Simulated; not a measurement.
# Si2Rh2Y, PBE with spin-orbit coupling: a self-consistent calculation at fixed positions

Program: an electronic-structure code (development build), plane waves with its own PAW datasets. The cell is a known structure type with other elements put in, then strained and with its atoms displaced. It was generated, and needn't be a real material.

## Input

Lengths are in Å, energies in eV and positions fractional. Keys for the starting density, mixing and convergence are left out.

```yaml
crystal:
  lattice:
    - [-0.013074, 3.884292, -0.012393]
    - [4.132024, -0.013074, -0.111596]
    - [2.194073, 1.950556, -4.853892]
  atoms:
    - { symbol: Si, position: [0.386019, 0.358924, 0.259142] }
    - { symbol: Si, position: [0.641294, 0.622417, 0.743432] }
    - { symbol: Rh, position: [0.75786, 0.276482, 0.466459] }
    - { symbol: Rh, position: [0.242794, 0.76333, 0.5017] }
    - { symbol: "Y", position: [0.977079, 0.958044, 0.007546] }
kpoints:
  mp_grid: { grid: [5, 5, 4], shift: [0.0, 0.0, 0.0] }
magnetization:
  noncollinear: true
  spin_orbit: true
scf:
  occupations: { method: fermi_dirac }
hamiltonian:
  pseudopotentials: { kind: paw_fr }
  xc: pbe
basis:
  ecutwfc: 420
```

## Result

- Free energy: -17934.8567 eV per cell, -3586.9713 eV per atom (its zero depends on the PAW datasets)
- Energy extrapolated to zero smearing: -17934.8244 eV per cell
- Valence electrons: 53
- k-points at the start of the run: 51
- Spin: spinor wavefunctions, with every site's spin moment under 0.01 μB

Electrons near each atom are the smooth valence density's integral over a sphere (radii in Å: Si 1.40, Rh 1.40, Y 1.40). The spheres may overlap, only waves up to 11 Å⁻¹ are summed, and the values aren't ionic charges.

| Atom | Electrons |
|---|---|
| Si 1 | 4.53 |
| Si 2 | 4.09 |
| Rh 3 | 16.87 |
| Rh 4 | 16.84 |
| Y 5 | 8.97 |

Long-wave Fourier components of the smooth valence density, as its integral over the cell times exp(-iG·r), in electrons:

| h k l | d, Å | Re | Im |
|---|---|---|---|
| 0 0 1 | 4.786 | -20.1 | -3.18 |
| 0 1 1 | 3.868 | 2.15 | 1.39 |
| 0 1 0 | 3.716 | 2.87 | 1.71 |
| 1 0 1 | 3.607 | 5.62 | 1.01 |
| 1 0 0 | 3.591 | 5.13 | 1.12 |
| 1 -1 0 | 2.838 | -13.6 | -3.43 |
| 1 1 1 | 2.819 | -14.0 | 2.19 |
| 0 1 2 | 2.595 | 8.71 | 1.05 |
| 1 -1 -1 | 2.478 | 21.6 | 0.17 |
| 1 1 2 | 2.475 | 21.3 | 2.52 |
| 1 0 2 | 2.474 | 1.81 | -0.51 |
| 0 1 -1 | 2.460 | 7.26 | 0.69 |
| 1 0 -1 | 2.458 | 1.93 | 0.97 |
| 1 -1 1 | 2.407 | 20.3 | 3.19 |

This state isn't known to be the ground state.
